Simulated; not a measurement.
# U2Mn4, PBE: a self-consistent calculation at fixed positions

Program: an electronic-structure code (development build), plane waves with its own PAW datasets. The cell matches entry 1538764 of the Crystallography Open Database, at 1.035 times its volume per atom.

## Input

Lengths are in Å, energies in eV and positions fractional. Keys for the starting density, mixing and convergence are left out.

```yaml
crystal:
  lattice:
    - [0.0, 3.6228423, 3.6228423]
    - [3.6228423, 0.0, 3.6228423]
    - [3.6228423, 3.6228423, 0.0]
  atoms:
    - { symbol: U, position: [0.0, 0.0, 0.0], spin: 2.0 }
    - { symbol: U, position: [0.25, 0.25, 0.25], spin: -2.0 }
    - { symbol: Mn, position: [0.625, 0.625, 0.625], spin: 4.5 }
    - { symbol: Mn, position: [0.125, 0.625, 0.625], spin: -4.5 }
    - { symbol: Mn, position: [0.625, 0.625, 0.125], spin: 4.5 }
    - { symbol: Mn, position: [0.625, 0.125, 0.625], spin: -4.5 }
kpoints:
  mp_grid: { grid: [4, 4, 4], shift: [0.0, 0.0, 0.0] }
magnetization:
  spin_polarized: true
scf:
  occupations: { method: fermi_dirac, width: 0.0754 }
hamiltonian:
  pseudopotentials: { kind: paw }
  xc: pbe
basis:
  ecutwfc: 420
```

## Result

- Free energy: -43776.4320 eV per cell, -7296.0720 eV per atom (its zero depends on the PAW datasets)
- Energy extrapolated to zero smearing: -43776.3324 eV per cell
- Valence electrons: 88
- k-points at the start of the run: 18
- Spin: collinear
- Total spin moment of the cell: about -4.0 μB

Electrons near each atom are the smooth valence density's integral over a sphere (radii in Å: U 1.40, Mn 1.40). The spheres may overlap, only waves up to 11 Å⁻¹ are summed, and the values aren't ionic charges. The spin moments are the program's own, from other spheres that don't overlap.

| Atom | Electrons | Spin moment, μB |
|---|---|---|
| U 1 | 11.15 | 1.60 |
| U 2 | 11.15 | 1.60 |
| Mn 3 | 14.82 | -1.92 |
| Mn 4 | 14.82 | -1.92 |
| Mn 5 | 14.82 | -1.92 |
| Mn 6 | 14.82 | -1.92 |

Long-wave Fourier components of the smooth valence density, as the integral over the cell of the density times exp(-iG·r), in electrons:

| h k l | d, Å | Re | Im |
|---|---|---|---|
| 0 0 1 | 4.183 | -8.94 | 8.94 |
| 0 1 0 | 4.183 | -8.94 | 8.94 |
| 1 0 0 | 4.183 | -8.94 | 8.94 |
| 1 1 1 | 4.183 | -8.94 | -8.94 |
| 0 1 -1 | 2.562 | 7.94 | 0.00 |
| 1 0 -1 | 2.562 | 7.94 | 0.00 |
| 1 1 2 | 2.562 | 7.94 | 0.00 |
| 1 2 1 | 2.562 | 7.94 | 0.00 |
| 1 -1 0 | 2.562 | 7.94 | 0.00 |
| 2 1 1 | 2.562 | 7.94 | 0.00 |
| 0 1 2 | 2.185 | 14.1 | 14.1 |
| 0 2 1 | 2.185 | 14.1 | 14.1 |
| 1 0 2 | 2.185 | 14.1 | 14.1 |
| 1 1 -1 | 2.185 | 14.1 | -14.1 |

This state isn't known to be the ground state. An open f shell has many self-consistent states, and a run often ends in a higher one.
